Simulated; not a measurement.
# SnSe, a composed functional: a self-consistent calculation at fixed positions

Program: an electronic-structure code (development build), plane waves with its own PAW datasets. The cell is a crystal's, with a point defect. It was generated, and needn't be a real material.

## Input

Lengths are in Å, energies in eV and positions fractional. Keys for the starting density, mixing and convergence are left out.

```yaml
crystal:
  lattice:
    - [1.948443, 3.323972, 0.015866]
    - [-1.916861, 3.305738, -0.041014]
    - [0.091582, -0.023377, 6.42204]
  atoms:
    - { symbol: Sn, position: [0.908463, 0.062229, 0.975453] }
    - { symbol: Se, position: [0.299697, 0.387624, 0.206558] }
kpoints:
  mp_grid: { grid: [5, 5, 3], shift: [0.0, 0.0, 0.5] }
magnetization:
  spin_polarized: false
scf:
  occupations: { method: fermi_dirac, width: 0.0204 }
  lower_state_search: "off"
hamiltonian:
  pseudopotentials: { kind: paw }
  xc: { exchange: rpw86, correlation: none }
basis:
  ecutwfc: 420
```

## Result

- Free energy: -11458.2203 eV per cell, -5729.1101 eV per atom (its zero depends on the PAW datasets)
- Energy extrapolated to zero smearing: -11458.2203 eV per cell
- Valence electrons: 30
- k-points at the start of the run: 38
- Spin: not polarised

Electrons near each atom are the smooth valence density's integral over a sphere (radii in Å: Sn 1.40, Se 1.40). The spheres may overlap, only waves up to 11 Å⁻¹ are summed, and the values aren't ionic charges.

| Atom | Electrons |
|---|---|
| Sn 1 | 12.22 |
| Se 2 | 15.06 |

Long-wave Fourier components of the smooth valence density, as its integral over the cell times exp(-iG·r), in electrons:

| h k l | d, Å | Re | Im |
|---|---|---|---|
| 0 0 1 | 6.420 | 15.7 | -12.1 |
| 1 0 0 | 3.352 | 3.91 | -6.33 |
| 0 1 0 | 3.324 | -0.64 | -10.9 |
| 1 1 0 | 3.315 | 4.25 | 12.3 |
| 0 0 2 | 3.210 | -1.54 | -3.30 |
| 1 0 1 | 2.998 | -4.85 | 5.85 |
| 0 1 -1 | 2.987 | 11.5 | -14.2 |
| 1 1 -1 | 2.954 | -2.68 | -1.08 |
| 1 0 -1 | 2.946 | 16.3 | -2.83 |
| 1 1 1 | 2.936 | 16.0 | 9.41 |
| 0 1 1 | 2.918 | -1.17 | 4.13 |
| 1 0 2 | 2.344 | 1.88 | 13.7 |
| 0 1 -2 | 2.343 | 13.8 | -2.78 |
| 1 1 -2 | 2.315 | 4.80 | -9.63 |

This state isn't known to be the ground state.
